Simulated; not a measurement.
# O7As2Mn2, r2SCAN: a self-consistent calculation at fixed positions

Program: an electronic-structure code (development build), plane waves with its own PAW datasets. The cell is a known structure type with other elements put in, at an estimated volume. It was generated, and needn't be a real material.

## Input

Lengths are in Å, energies in eV and positions fractional. Keys for the starting density, mixing and convergence are left out.

```yaml
crystal:
  lattice:
    - [3.236546, 4.181849, 0.0]
    - [3.236546, -4.181849, 0.0]
    - [1.122871, 0.0, -4.544122]
  atoms:
    - { symbol: O, position: [0.395, 0.065, 0.292], spin: 0.0 }
    - { symbol: O, position: [0.935, 0.605, 0.708], spin: 0.0 }
    - { symbol: O, position: [0.605, 0.935, 0.708], spin: 0.0 }
    - { symbol: O, position: [0.065, 0.395, 0.292], spin: 0.0 }
    - { symbol: As, position: [0.23, 0.23, 0.108], spin: 0.0 }
    - { symbol: As, position: [0.77, 0.77, 0.892], spin: 0.0 }
    - { symbol: O, position: [0.406, 0.406, 0.761], spin: 0.0 }
    - { symbol: O, position: [0.594, 0.594, 0.239], spin: 0.0 }
    - { symbol: O, position: [0.0, 0.0, 0.0], spin: 0.0 }
    - { symbol: Mn, position: [0.303, 0.697, 0.5], spin: 4.5 }
    - { symbol: Mn, position: [0.697, 0.303, 0.5], spin: -4.5 }
kpoints:
  mp_grid: { grid: [4, 4, 4], shift: [0.0, 0.0, 0.5] }
magnetization:
  spin_polarized: true
scf:
  occupations: { method: fermi_dirac }
hamiltonian:
  pseudopotentials: { kind: paw }
  xc: r2scan
basis:
  ecutwfc: 500
```

## Result

- Free energy: -21515.7771 eV per cell, -1955.9797 eV per atom (its zero depends on the PAW datasets)
- Energy extrapolated to zero smearing: -21515.7769 eV per cell
- Valence electrons: 102
- k-points at the start of the run: 20
- Spin: collinear
- Total spin moment of the cell: about 0.0 μB

Electrons near each atom are the smooth valence density's integral over a sphere (radii in Å: O 0.95, As 1.40, Mn 1.40). The spheres may overlap, only waves up to 11 Å⁻¹ are summed, and the values aren't ionic charges. The spin moments are the program's own, from other spheres that don't overlap.

| Atom | Electrons | Spin moment, μB |
|---|---|---|
| O 1 | 5.94 | 0.01 |
| O 2 | 5.94 | 0.01 |
| O 3 | 5.94 | -0.01 |
| O 4 | 5.94 | -0.01 |
| As 5 | 17.11 | 0.00 |
| As 6 | 17.11 | 0.00 |
| O 7 | 5.85 | 0.00 |
| O 8 | 5.85 | 0.00 |
| O 9 | 6.03 | 0.00 |
| Mn 10 | 14.68 | 3.93 |
| Mn 11 | 14.68 | -3.93 |

Long-wave Fourier components of the smooth valence density, as its integral over the cell times exp(-iG·r), in electrons:

| h k l | d, Å | Re | Im |
|---|---|---|---|
| 0 1 0 | 5.024 | -7.53 | 0.00 |
| 1 0 0 | 5.024 | -7.53 | 0.00 |
| 0 0 1 | 4.544 | -5.67 | 0.00 |
| 1 -1 0 | 4.182 | 9.77 | 0.00 |
| 0 1 1 | 3.747 | -4.14 | 0.00 |
| 1 0 1 | 3.747 | -4.14 | 0.00 |
| 1 1 0 | 3.142 | -8.14 | 0.00 |
| 0 1 -1 | 3.088 | 28.8 | 0.00 |
| 1 0 -1 | 3.088 | 28.8 | 0.00 |
| 1 -1 1 | 3.077 | 39.4 | 0.00 |
| 1 -1 -1 | 3.077 | 39.4 | 0.00 |
| 1 1 1 | 2.935 | -41.2 | 0.00 |
| 1 -2 0 | 2.548 | 13.3 | 0.00 |
| 2 -1 0 | 2.548 | 13.3 | 0.00 |

This state isn't known to be the ground state.
